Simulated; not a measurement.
# Pd2H8Rb4, PBE: a self-consistent calculation at fixed positions

Program: an electronic-structure code (development build), plane waves with its own PAW datasets. The cell is disordered. It was generated, and needn't be a real material.

## Input

Lengths are in Å, energies in eV and positions fractional. Keys for the starting density, mixing and convergence are left out.

```yaml
crystal:
  lattice:
    - [6.946582, 2.401248, 1.29962]
    - [0.180386, 7.285372, -0.422431]
    - [-0.256506, 0.370989, 6.126041]
  atoms:
    - { symbol: Pd, position: [0.825083, 0.400062, 0.857798] }
    - { symbol: Pd, position: [0.839899, 0.724086, 0.555745] }
    - { symbol: H, position: [0.686196, 0.008044, 0.732117] }
    - { symbol: H, position: [0.130207, 0.719561, 0.441049] }
    - { symbol: H, position: [0.974194, 0.528104, 0.212944] }
    - { symbol: H, position: [0.04232, 0.236723, 0.055269] }
    - { symbol: H, position: [0.152169, 0.570539, 0.242999] }
    - { symbol: H, position: [0.701962, 0.211343, 0.070186] }
    - { symbol: H, position: [0.775737, 0.25366, 0.510322] }
    - { symbol: H, position: [0.589807, 0.048236, 0.302095] }
    - { symbol: Rb, position: [0.006139, 0.867859, 0.981125] }
    - { symbol: Rb, position: [0.368824, 0.317547, 0.896742] }
    - { symbol: Rb, position: [0.16662, 0.113968, 0.442757] }
    - { symbol: Rb, position: [0.518609, 0.567857, 0.360806] }
kpoints:
  mp_grid: { grid: [3, 3, 3], shift: [0.0, 0.0, 0.0] }
magnetization:
  spin_polarized: false
scf:
  occupations: { method: fermi_dirac, width: 0.0224 }
  lower_state_search: "off"
hamiltonian:
  pseudopotentials: { kind: paw }
  xc: pbe
basis:
  ecutwfc: 420
```

## Result

- Free energy: -27134.5730 eV per cell, -1938.1838 eV per atom (its zero depends on the PAW datasets)
- Energy extrapolated to zero smearing: -27134.5690 eV per cell
- Valence electrons: 80
- k-points at the start of the run: 14
- Spin: not polarised

Electrons near each atom are the smooth valence density's integral over a sphere (radii in Å: Pd 1.40, H 0.66, Rb 1.40). The spheres may overlap, only waves up to 11 Å⁻¹ are summed, and the values aren't ionic charges.

| Atom | Electrons |
|---|---|
| Pd 1 | 16.92 |
| Pd 2 | 16.93 |
| H 3 | 0.51 |
| H 4 | 0.56 |
| H 5 | 0.50 |
| H 6 | 0.56 |
| H 7 | 0.52 |
| H 8 | 0.51 |
| H 9 | 0.52 |
| H 10 | 0.51 |
| Rb 11 | 7.46 |
| Rb 12 | 7.46 |
| Rb 13 | 7.46 |
| Rb 14 | 7.47 |

Long-wave Fourier components of the smooth valence density, as its integral over the cell times exp(-iG·r), in electrons:

| h k l | d, Å | Re | Im |
|---|---|---|---|
| 1 0 0 | 6.941 | 16.9 | 19.4 |
| 0 1 0 | 6.871 | -14.9 | 1.68 |
| 0 0 1 | 6.060 | -3.81 | 12.4 |
| 1 1 0 | 6.000 | -5.30 | -5.88 |
| 1 0 1 | 4.986 | -13.4 | 5.94 |
| 0 1 -1 | 4.671 | -9.26 | -11.6 |
| 1 1 1 | 4.480 | 15.1 | -5.94 |
| 0 1 1 | 4.429 | 0.95 | -25.1 |
| 1 0 -1 | 4.236 | 14.7 | -11.0 |
| 1 -1 0 | 4.222 | 13.2 | -20.8 |
| 1 1 -1 | 4.077 | 10.8 | 6.36 |
| 1 -1 1 | 3.701 | -6.57 | -5.04 |
| 2 1 0 | 3.630 | 0.96 | -8.70 |
| 1 2 0 | 3.600 | -15.9 | 2.24 |

This state isn't known to be the ground state.
